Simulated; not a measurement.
# Sr4CdS4, PBE: a self-consistent calculation at fixed positions

Program: an electronic-structure code (development build), plane waves with its own PAW datasets. The cell is a crystal's, with a point defect. It was generated, and needn't be a real material.

## Input

Lengths are in Å, energies in eV and positions fractional. Keys for the starting density, mixing and convergence are left out.

```yaml
crystal:
  lattice:
    - [4.483172, 0.011322, -5.1e-05]
    - [2.220062, -8.51805, -0.024957]
    - [8.8e-05, -0.022384, -7.638473]
  atoms:
    - { symbol: Sr, position: [0.40023, 0.384419, 0.40618] }
    - { symbol: Sr, position: [0.641294, 0.589054, 0.876293] }
    - { symbol: Sr, position: [0.526307, 0.064417, 0.743105] }
    - { symbol: Sr, position: [0.57477, 0.915983, 0.265978] }
    - { symbol: Cd, position: [0.125663, 0.817493, 0.585345] }
    - { symbol: S, position: [0.042177, 0.879198, 0.949531] }
    - { symbol: S, position: [0.882605, 0.145541, 0.415597] }
    - { symbol: S, position: [0.273771, 0.380439, 0.007918] }
    - { symbol: S, position: [0.687466, 0.607687, 0.488236] }
kpoints:
  mp_grid: { grid: [4, 2, 3], shift: [0.5, 0.0, 0.0] }
magnetization:
  spin_polarized: false
scf:
  occupations: { method: fermi_dirac }
  lower_state_search: "off"
hamiltonian:
  pseudopotentials: { kind: paw }
  xc: pbe
basis:
  ecutwfc: 420
```

## Result

- Free energy: -26051.5467 eV per cell, -2894.6163 eV per atom (its zero depends on the PAW datasets)
- Energy extrapolated to zero smearing: -26051.5406 eV per cell
- Valence electrons: 84
- k-points at the start of the run: 12
- Spin: not polarised

Electrons near each atom are the smooth valence density's integral over a sphere (radii in Å: Sr 1.40, Cd 1.40, S 1.32). The spheres may overlap, only waves up to 11 Å⁻¹ are summed, and the values aren't ionic charges.

| Atom | Electrons |
|---|---|
| Sr 1 | 8.12 |
| Sr 2 | 7.99 |
| Sr 3 | 7.99 |
| Sr 4 | 7.98 |
| Cd 5 | 18.78 |
| S 6 | 5.25 |
| S 7 | 5.33 |
| S 8 | 5.21 |
| S 9 | 5.32 |

Long-wave Fourier components of the smooth valence density, as its integral over the cell times exp(-iG·r), in electrons:

| h k l | d, Å | Re | Im |
|---|---|---|---|
| 0 1 0 | 8.524 | 8.37 | 16.0 |
| 0 0 1 | 7.638 | -17.7 | 8.98 |
| 0 1 1 | 5.705 | -16.4 | -4.14 |
| 0 1 -1 | 5.672 | 4.04 | -9.93 |
| 1 0 0 | 4.341 | -4.85 | -4.83 |
| 1 1 0 | 4.330 | 10.1 | 9.47 |
| 0 2 0 | 4.262 | 0.82 | 14.1 |
| 0 0 2 | 3.819 | 10.8 | 4.23 |
| 1 0 -1 | 3.776 | -9.04 | -0.02 |
| 1 0 1 | 3.772 | -1.43 | 9.62 |
| 1 1 1 | 3.770 | -13.2 | 2.70 |
| 1 1 -1 | 3.765 | -13.3 | -11.9 |
| 0 2 1 | 3.731 | 16.9 | -6.94 |
| 0 2 -1 | 3.712 | 2.76 | -2.79 |

This state isn't known to be the ground state.
